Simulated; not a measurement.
# Sb2Na2Ti2O, PBE with spin-orbit coupling: a self-consistent calculation at fixed positions

Program: an electronic-structure code (development build), plane waves with its own PAW datasets. The cell is strained, with displaced atoms. It was generated, and needn't be a real material.

## Input

Lengths are in Å, energies in eV and positions fractional. Keys for the starting density, mixing and convergence are left out.

```yaml
crystal:
  lattice:
    - [-0.026852, 4.151985, 0.031631]
    - [4.143051, -0.026852, -0.020999]
    - [2.099965, 1.999504, -8.239076]
  atoms:
    - { symbol: Sb, position: [0.16231, 0.117723, 0.716971] }
    - { symbol: Sb, position: [0.904094, 0.908248, 0.273169] }
    - { symbol: Na, position: [0.342129, 0.281702, 0.358368] }
    - { symbol: Na, position: [0.683512, 0.689545, 0.645125] }
    - { symbol: Ti, position: [0.510473, 0.051352, 0.983471], spin: 1, spin_axis: [0.49181, 0.47332, 0.73082] }
    - { symbol: Ti, position: [0.994464, 0.504928, 0.035885], spin: 1, spin_axis: [0.49181, 0.47332, 0.73082] }
    - { symbol: O, position: [0.464477, 0.568563, 0.968604] }
kpoints:
  mp_grid: { grid: [5, 5, 3], shift: [0.0, 0.0, 0.0] }
magnetization:
  noncollinear: true
  spin_orbit: true
scf:
  occupations: { method: fermi_dirac, width: 0.0364 }
hamiltonian:
  pseudopotentials: { kind: paw_fr }
  xc: pbe
basis:
  ecutwfc: 420
```

## Result

- Free energy: -21517.0099 eV per cell, -3073.8586 eV per atom (its zero depends on the PAW datasets)
- Energy extrapolated to zero smearing: -21516.9991 eV per cell
- Valence electrons: 78
- k-points at the start of the run: 75
- Spin: spinor wavefunctions
- Total spin moment of the cell: about (0.7, -0.4, 0.1) μB

Electrons near each atom are the smooth valence density's integral over a sphere (radii in Å: Sb 1.40, Na 1.40, Ti 1.40, O 0.95). The spheres may overlap, only waves up to 11 Å⁻¹ are summed, and the values aren't ionic charges. The spin moments are the program's own, under a smooth weight round each atom that overlaps its neighbours', so an atom can show some of a neighbour's spin and they needn't add up to the total.

| Atom | Electrons | Spin moment (x, y, z), μB |
|---|---|---|
| Sb 1 | 13.18 | -0.01, 0.00, 0.00 |
| Sb 2 | 13.26 | 0.00, 0.00, 0.00 |
| Na 3 | 8.43 | 0.00, 0.00, 0.00 |
| Na 4 | 8.40 | 0.00, 0.00, 0.00 |
| Ti 5 | 10.91 | 0.27, -0.14, 0.03 |
| Ti 6 | 11.05 | 0.26, -0.13, 0.03 |
| O 7 | 5.71 | 0.04, -0.02, 0.01 |

Long-wave Fourier components of the smooth valence density, as its integral over the cell times exp(-iG·r), in electrons:

| h k l | d, Å | Re | Im |
|---|---|---|---|
| 0 0 1 | 8.243 | 12.0 | -0.20 |
| 0 0 2 | 4.122 | -2.78 | -1.34 |
| 1 0 0 | 4.040 | 2.91 | -2.79 |
| 0 1 1 | 4.027 | -3.11 | 0.28 |
| 1 0 1 | 4.011 | 2.28 | -5.90 |
| 0 1 0 | 4.008 | 8.08 | -2.22 |
| 1 0 -1 | 3.337 | -6.91 | 6.14 |
| 0 1 2 | 3.324 | -8.47 | 4.20 |
| 0 1 -1 | 3.292 | -5.63 | 0.91 |
| 1 0 2 | 3.289 | -8.11 | -5.90 |
| 1 -1 0 | 2.951 | 19.4 | -3.97 |
| 1 1 1 | 2.914 | 19.8 | -0.80 |
| 1 -1 -1 | 2.795 | -20.5 | 0.67 |
| 1 -1 1 | 2.763 | -20.3 | 3.71 |

This state isn't known to be the ground state.
